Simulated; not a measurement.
# La2Co2AlC, PBE: a self-consistent calculation at fixed positions

Program: an electronic-structure code (development build), plane waves with its own PAW datasets. The cell is a slab in vacuum. It was generated, and needn't be a real material.

## Input

Lengths are in Å, energies in eV and positions fractional. Keys for the starting density, mixing and convergence are left out.

```yaml
crystal:
  lattice:
    - [5.833348, 0.0, 0.0]
    - [-1.928184, -7.287078, 0.0]
    - [0.0, 0.0, 15.024548]
  atoms:
    - { symbol: La, position: [0.852887, 0.080129, 0.118508] }
    - { symbol: La, position: [0.72243, 0.562442, 0.164398] }
    - { symbol: Co, position: [0.042993, 0.728755, 0.027837] }
    - { symbol: Co, position: [0.187932, 0.50204, 0.107731] }
    - { symbol: Al, position: [0.287123, 0.802124, 0.133497] }
    - { symbol: C, position: [0.261802, 0.302904, 0.138628] }
kpoints:
  mp_grid: { grid: [3, 3, 1], shift: [0.5, 0.5, 0.0] }
magnetization:
  spin_polarized: false
scf:
  occupations: { method: fermi_dirac }
  lower_state_search: "off"
hamiltonian:
  pseudopotentials: { kind: paw }
  xc: pbe
basis:
  ecutwfc: 420
```

## Result

- Free energy: -23533.7754 eV per cell, -3922.2959 eV per atom (its zero depends on the PAW datasets)
- Energy extrapolated to zero smearing: -23533.6165 eV per cell
- Valence electrons: 63
- k-points at the start of the run: 5
- Spin: not polarised

Electrons near each atom are the smooth valence density's integral over a sphere (radii in Å: La 1.40, Co 1.39, Al 1.40, C 1.06). The spheres may overlap, only waves up to 11 Å⁻¹ are summed, and the values aren't ionic charges.

| Atom | Electrons |
|---|---|
| La 1 | 8.13 |
| La 2 | 8.18 |
| Co 3 | 16.49 |
| Co 4 | 17.11 |
| Al 5 | 2.35 |
| C 6 | 3.60 |

Long-wave Fourier components of the smooth valence density, as its integral over the cell times exp(-iG·r), in electrons:

| h k l | d, Å | Re | Im |
|---|---|---|---|
| 0 0 1 | 15.024 | 47.2 | -34.6 |
| 0 0 2 | 7.512 | 14.2 | -44.5 |
| 0 1 0 | 7.287 | -19.3 | 14.0 |
| 0 1 1 | 6.557 | -11.7 | 25.9 |
| 0 1 -1 | 6.557 | -15.3 | 1.15 |
| 1 0 0 | 5.639 | 23.5 | -10.4 |
| 1 0 1 | 5.280 | 17.8 | -18.1 |
| 1 0 -1 | 5.280 | 24.7 | -2.65 |
| 0 1 2 | 5.231 | 1.57 | 28.8 |
| 0 1 -2 | 5.231 | -4.34 | -2.73 |
| 1 -1 0 | 5.142 | -5.34 | 1.81 |
| 0 0 3 | 5.008 | -9.95 | -30.1 |
| 1 -1 1 | 4.865 | -0.21 | -0.82 |
| 1 -1 -1 | 4.865 | -13.0 | 0.07 |

This state isn't known to be the ground state.
